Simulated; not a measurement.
# NiF4, r2SCAN with spin-orbit coupling: a self-consistent calculation at fixed positions

Program: an electronic-structure code (development build), plane waves with its own PAW datasets. The cell is a known structure type with other elements put in, at an estimated volume. It was generated, and needn't be a real material.

## Input

Lengths are in Å, energies in eV and positions fractional. Keys for the starting density, mixing and convergence are left out.

```yaml
crystal:
  lattice:
    - [0.0, 3.95404, 0.0]
    - [3.95404, 0.0, 0.0]
    - [1.97702, 1.97702, -3.934645]
  atoms:
    - { symbol: Ni, position: [0.0, 0.0, 0.0], spin: 2, spin_axis: [0.40959, 0.40959, -0.81516] }
    - { symbol: F, position: [0.5, 0.0, 0.0] }
    - { symbol: F, position: [0.0, 0.5, 0.0] }
    - { symbol: F, position: [0.2277, 0.2277, 0.5446] }
    - { symbol: F, position: [0.7723, 0.7723, 0.4554] }
kpoints:
  mp_grid: { grid: [5, 5, 5], shift: [0.0, 0.0, 0.0] }
magnetization:
  noncollinear: true
  spin_orbit: true
scf:
  occupations: { method: fermi_dirac }
hamiltonian:
  pseudopotentials: { kind: paw_fr }
  xc: r2scan
basis:
  ecutwfc: 500
```

## Result

- Free energy: -9077.9388 eV per cell, -1815.5878 eV per atom (its zero depends on the PAW datasets)
- Energy extrapolated to zero smearing: -9077.8813 eV per cell
- Valence electrons: 46
- k-points at the start of the run: 39
- Spin: spinor wavefunctions
- Total spin moment of the cell: about (0.7, 0.7, -1.4) μB

Electrons near each atom are the smooth valence density's integral over a sphere (radii in Å: Ni 1.38, F 0.96). The spheres may overlap, only waves up to 11 Å⁻¹ are summed, and the values aren't ionic charges. The spin moments are the program's own, under a smooth weight round each atom that overlaps its neighbours', so an atom can show some of a neighbour's spin and they needn't add up to the total.

| Atom | Electrons | Spin moment (x, y, z), μB |
|---|---|---|
| Ni 1 | 18.15 | 0.52, 0.52, -1.03 |
| F 2 | 6.65 | 0.05, 0.05, -0.09 |
| F 3 | 6.65 | 0.05, 0.05, -0.09 |
| F 4 | 6.56 | 0.12, 0.12, -0.24 |
| F 5 | 6.56 | 0.12, 0.12, -0.24 |

Long-wave Fourier components of the smooth valence density, as its integral over the cell times exp(-iG·r), in electrons:

| h k l | d, Å | Re | Im |
|---|---|---|---|
| 0 0 1 | 3.935 | 15.1 | 0.00 |
| 0 1 0 | 3.533 | 15.7 | 0.00 |
| 0 1 1 | 3.533 | 15.7 | 0.00 |
| 1 0 0 | 3.533 | 15.7 | 0.00 |
| 1 0 1 | 3.533 | 15.7 | 0.00 |
| 1 1 1 | 2.796 | 12.6 | 0.00 |
| 1 -1 0 | 2.796 | 12.6 | 0.00 |
| 1 1 0 | 2.279 | -6.15 | 0.00 |
| 1 1 2 | 2.279 | -6.15 | 0.00 |
| 1 -1 1 | 2.279 | -6.15 | 0.00 |
| 1 -1 -1 | 2.279 | -6.15 | 0.00 |
| 0 1 2 | 2.186 | 7.46 | 0.00 |
| 0 1 -1 | 2.186 | 7.46 | 0.00 |
| 1 0 2 | 2.186 | 7.46 | 0.00 |

This state isn't known to be the ground state.
